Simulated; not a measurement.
# ZnHg, a composed functional: a self-consistent calculation at fixed positions

Program: an electronic-structure code (development build), plane waves with its own PAW datasets. The cell is a known structure type with other elements put in, then strained and with its atoms displaced. It was generated, and needn't be a real material.

## Input

Lengths are in Å, energies in eV and positions fractional. Keys for the starting density, mixing and convergence are left out.

```yaml
crystal:
  lattice:
    - [3.271659, 0.016936, 0.02553]
    - [0.016936, 3.230281, -0.011174]
    - [0.02553, -0.011174, 3.220978]
  atoms:
    - { symbol: Zn, position: [0.50599, 0.526479, 0.479567] }
    - { symbol: Hg, position: [0.005473, 0.949542, 0.035488] }
kpoints:
  mp_grid: { grid: [6, 6, 6], shift: [0.0, 0.0, 0.0] }
magnetization:
  spin_polarized: false
scf:
  occupations: { method: tetrahedron }
  lower_state_search: "off"
hamiltonian:
  pseudopotentials: { kind: paw }
  xc:
    exchange: { pbe: { weight: 1.0, kappa: 0.743, mu: 0.2538 } }
    correlation: pbe
basis:
  ecutwfc: 420
```

## Result

- Free energy: -17197.5212 eV per cell, -8598.7606 eV per atom (its zero depends on the PAW datasets)
- Valence electrons: 32
- k-points at the start of the run: 112
- Spin: not polarised

Electrons near each atom are the smooth valence density's integral over a sphere (radii in Å: Zn 1.40, Hg 1.40). The spheres may overlap, only waves up to 11 Å⁻¹ are summed, and the values aren't ionic charges.

| Atom | Electrons |
|---|---|
| Zn 1 | 11.30 |
| Hg 2 | 18.75 |

Long-wave Fourier components of the smooth valence density, as its integral over the cell times exp(-iG·r), in electrons:

| h k l | d, Å | Re | Im |
|---|---|---|---|
| 1 0 0 | 3.271 | 4.54 | -0.13 |
| 0 1 0 | 3.230 | 3.95 | 5.60 |
| 0 0 1 | 3.221 | 4.22 | -4.06 |
| 1 0 1 | 2.313 | 16.3 | -1.77 |
| 1 1 0 | 2.311 | 16.1 | 1.21 |
| 0 1 -1 | 2.289 | 14.8 | 2.77 |
| 1 -1 0 | 2.286 | 15.8 | -2.31 |
| 1 0 -1 | 2.277 | 16.1 | 0.58 |
| 0 1 1 | 2.273 | 16.3 | 0.60 |
| 1 1 1 | 1.883 | 0.92 | 0.88 |
| 1 -1 1 | 1.879 | -0.01 | -5.33 |
| 1 1 -1 | 1.872 | 0.35 | 5.33 |
| 1 -1 -1 | 1.850 | 0.75 | -0.87 |
| 2 0 0 | 1.636 | 10.6 | -0.76 |

This state isn't known to be the ground state.
